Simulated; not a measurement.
# Ir4Sr2, a composed functional: a self-consistent calculation at fixed positions

Program: an electronic-structure code (development build), plane waves with its own PAW datasets. The cell is a known structure type with other elements put in, at an estimated volume. It was generated, and needn't be a real material.

## Input

Lengths are in Å, energies in eV and positions fractional. Keys for the starting density, mixing and convergence are left out.

```yaml
crystal:
  lattice:
    - [-2.31352534, 3.71964831, 3.98221844]
    - [4.62705067, 0.0, 0.0]
    - [2.31352534, 3.71964831, -3.98221844]
  atoms:
    - { symbol: Ir, position: [0.216, 0.165, 0.886] }
    - { symbol: Ir, position: [0.614, 0.165, 0.284] }
    - { symbol: Ir, position: [0.784, 0.835, 0.114] }
    - { symbol: Ir, position: [0.386, 0.835, 0.716] }
    - { symbol: Sr, position: [0.788, 0.538, 0.712] }
    - { symbol: Sr, position: [0.212, 0.462, 0.288] }
kpoints:
  mp_grid: { grid: [4, 5, 4], shift: [0.0, 0.0, 0.0] }
magnetization:
  spin_polarized: false
scf:
  occupations: { method: fermi_dirac }
  lower_state_search: "off"
hamiltonian:
  pseudopotentials: { kind: paw }
  xc:
    exchange: { pbe: { weight: 1.0, kappa: 1.261, mu: 0.1711 } }
    correlation: pbesol
basis:
  ecutwfc: 420
```

## Result

- Free energy: -54575.8076 eV per cell, -9095.9679 eV per atom (its zero depends on the PAW datasets)
- Energy extrapolated to zero smearing: -54575.6268 eV per cell
- Valence electrons: 88
- k-points at the start of the run: 27
- Spin: not polarised

Electrons near each atom are the smooth valence density's integral over a sphere (radii in Å: Ir 1.40, Sr 1.40). The spheres may overlap, only waves up to 11 Å⁻¹ are summed, and the values aren't ionic charges.

| Atom | Electrons |
|---|---|
| Ir 1 | 15.77 |
| Ir 2 | 15.77 |
| Ir 3 | 15.77 |
| Ir 4 | 15.77 |
| Sr 5 | 8.13 |
| Sr 6 | 8.13 |

Long-wave Fourier components of the smooth valence density, as its integral over the cell times exp(-iG·r), in electrons:

| h k l | d, Å | Re | Im |
|---|---|---|---|
| 0 0 1 | 5.437 | 12.0 | 0.00 |
| 1 0 0 | 5.437 | -12.0 | 0.00 |
| 0 1 0 | 4.001 | 13.3 | 0.00 |
| 1 -1 -1 | 4.001 | 13.3 | 0.00 |
| 1 0 -1 | 3.982 | -12.9 | 0.00 |
| 1 0 1 | 3.720 | 26.4 | 0.00 |
| 0 1 -1 | 2.797 | 14.1 | 0.00 |
| 1 1 0 | 2.797 | -14.1 | 0.00 |
| 1 -1 -2 | 2.797 | 14.1 | 0.00 |
| 2 -1 -1 | 2.797 | -14.1 | 0.00 |
| 1 1 1 | 2.724 | 22.5 | 0.00 |
| 1 -1 1 | 2.724 | 22.5 | 0.00 |
| 0 1 2 | 2.724 | 22.5 | 0.00 |
| 2 -1 0 | 2.724 | 22.5 | 0.00 |

This state isn't known to be the ground state.
